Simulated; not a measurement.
# TiNaO4, PBE: a self-consistent calculation at fixed positions

Program: an electronic-structure code (development build), plane waves with its own PAW datasets. The cell is a known structure type with other elements put in, then strained and with its atoms displaced. It was generated, and needn't be a real material.

## Input

Lengths are in Å, energies in eV and positions fractional. Keys for the starting density, mixing and convergence are left out.

```yaml
crystal:
  lattice:
    - [1.857004, 3.197618, -0.019788]
    - [-1.920316, 3.234172, 0.034446]
    - [-0.059639, -2.13133, 5.561284]
  atoms:
    - { symbol: Ti, position: [0.014086, 0.97748, 0.979368] }
    - { symbol: Na, position: [0.511511, 0.506181, 0.51013] }
    - { symbol: O, position: [0.100755, 0.128904, 0.343532] }
    - { symbol: O, position: [0.910433, 0.904148, 0.667331] }
    - { symbol: O, position: [0.363563, 0.333178, 0.049524] }
    - { symbol: O, position: [0.625614, 0.644843, 0.950455] }
kpoints:
  mp_grid: { grid: [6, 6, 3], shift: [0.5, 0.0, 0.0] }
magnetization:
  spin_polarized: true
  magnetic_field: 14.77
scf:
  occupations: { method: fermi_dirac }
hamiltonian:
  pseudopotentials: { kind: paw }
  xc: pbe
basis:
  ecutwfc: 420
```

## Result

- Free energy: -6253.5317 eV per cell, -1042.2553 eV per atom (its zero depends on the PAW datasets)
- Energy extrapolated to zero smearing: -6253.4714 eV per cell
- Valence electrons: 45
- k-points at the start of the run: 54
- Spin: collinear
- Total spin moment of the cell: about 2.9 μB

Electrons near each atom are the smooth valence density's integral over a sphere (radii in Å: Ti 1.40, Na 1.40, O 0.95). The spheres may overlap, only waves up to 11 Å⁻¹ are summed, and the values aren't ionic charges. The spin moments are the program's own, from other spheres that don't overlap.

| Atom | Electrons | Spin moment, μB |
|---|---|---|
| Ti 1 | 11.80 | -0.05 |
| Na 2 | 8.50 | 0.00 |
| O 3 | 5.39 | 0.93 |
| O 4 | 5.61 | 0.35 |
| O 5 | 5.46 | 0.75 |
| O 6 | 5.50 | 0.68 |

Long-wave Fourier components of the smooth valence density, as its integral over the cell times exp(-iG·r), in electrons:

| h k l | d, Å | Re | Im |
|---|---|---|---|
| 0 0 1 | 5.564 | 6.47 | 2.04 |
| 0 1 0 | 3.239 | 2.53 | 0.31 |
| 1 0 0 | 3.157 | 2.04 | -0.61 |
| 1 1 -1 | 3.155 | 2.15 | -1.45 |
| 1 0 -1 | 3.034 | 10.4 | -1.84 |
| 0 1 -1 | 3.028 | 12.8 | -0.08 |
| 1 1 0 | 3.005 | 14.1 | -0.85 |
| 0 0 2 | 2.782 | 15.9 | 1.10 |
| 0 1 1 | 2.615 | -1.27 | 1.75 |
| 1 1 -2 | 2.542 | -1.15 | -1.30 |
| 1 0 1 | 2.526 | -1.47 | -0.29 |
| 1 0 -2 | 2.348 | -7.68 | -2.53 |
| 1 1 1 | 2.321 | -6.32 | 3.27 |
| 0 1 -2 | 2.310 | -6.51 | -0.93 |

This state isn't known to be the ground state.
